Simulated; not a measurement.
# Na3F3O3Mo, PBE: a self-consistent calculation at fixed positions

Program: an electronic-structure code (development build), plane waves with its own PAW datasets. The cell is strained, with displaced atoms. It was generated, and needn't be a real material.

## Input

Lengths are in Å, energies in eV and positions fractional. Keys for the starting density, mixing and convergence are left out.

```yaml
crystal:
  lattice:
    - [0.013893, -3.261077, 4.689361]
    - [2.726043, -1.736548, -4.675945]
    - [5.944545, 0.029964, 0.038371]
  atoms:
    - { symbol: Na, position: [0.22638, 0.463819, 0.300463] }
    - { symbol: F, position: [0.838508, 0.967823, 0.666314] }
    - { symbol: F, position: [0.374487, 0.176111, 0.682037] }
    - { symbol: F, position: [0.147873, 0.49513, 0.696668] }
    - { symbol: O, position: [0.294683, 0.175538, 0.136665] }
    - { symbol: O, position: [0.693861, 0.969912, 0.153947] }
    - { symbol: O, position: [0.844225, 0.542778, 0.186745] }
    - { symbol: Mo, position: [0.978842, 0.016283, 0.999401] }
    - { symbol: Na, position: [0.737912, 0.504312, 0.779998] }
    - { symbol: Na, position: [0.502127, 0.014623, 0.45796] }
kpoints:
  mp_grid: { grid: [4, 5, 4], shift: [0.0, 0.0, 0.5] }
magnetization:
  spin_polarized: false
scf:
  occupations: { method: fermi_dirac }
  lower_state_search: "off"
hamiltonian:
  pseudopotentials: { kind: paw }
  xc: pbe
basis:
  ecutwfc: 420
```

## Result

- Free energy: -13549.2595 eV per cell, -1354.9260 eV per atom (its zero depends on the PAW datasets)
- Energy extrapolated to zero smearing: -13549.2595 eV per cell
- Valence electrons: 80
- k-points at the start of the run: 40
- Spin: not polarised

Electrons near each atom are the smooth valence density's integral over a sphere (radii in Å: Na 1.40, F 0.96, O 0.95, Mo 1.40). The spheres may overlap, only waves up to 11 Å⁻¹ are summed, and the values aren't ionic charges.

| Atom | Electrons |
|---|---|
| Na 1 | 8.28 |
| F 2 | 6.70 |
| F 3 | 6.69 |
| F 4 | 6.71 |
| O 5 | 5.56 |
| O 6 | 5.77 |
| O 7 | 5.52 |
| Mo 8 | 13.21 |
| Na 9 | 8.38 |
| Na 10 | 8.53 |

Long-wave Fourier components of the smooth valence density, as its integral over the cell times exp(-iG·r), in electrons:

| h k l | d, Å | Re | Im |
|---|---|---|---|
| 0 0 1 | 4.970 | 2.84 | 2.17 |
| 1 0 0 | 4.694 | 5.40 | 1.60 |
| 1 -1 0 | 4.692 | 7.94 | 1.91 |
| 0 1 1 | 4.669 | 4.82 | -1.69 |
| 1 0 1 | 4.125 | 8.55 | 9.35 |
| 0 1 0 | 4.117 | 7.36 | -10.0 |
| 1 -1 -1 | 4.104 | 8.24 | -7.36 |
| 1 -1 1 | 2.982 | 20.3 | -0.38 |
| 1 0 -1 | 2.976 | 17.2 | 3.76 |
| 0 1 2 | 2.966 | 21.6 | -7.12 |
| 2 -1 0 | 2.856 | 16.7 | 9.48 |
| 1 1 1 | 2.850 | 13.4 | -1.47 |
| 1 -2 -1 | 2.842 | 12.4 | 1.12 |
| 0 1 -1 | 2.556 | 0.55 | 1.83 |

This state isn't known to be the ground state.
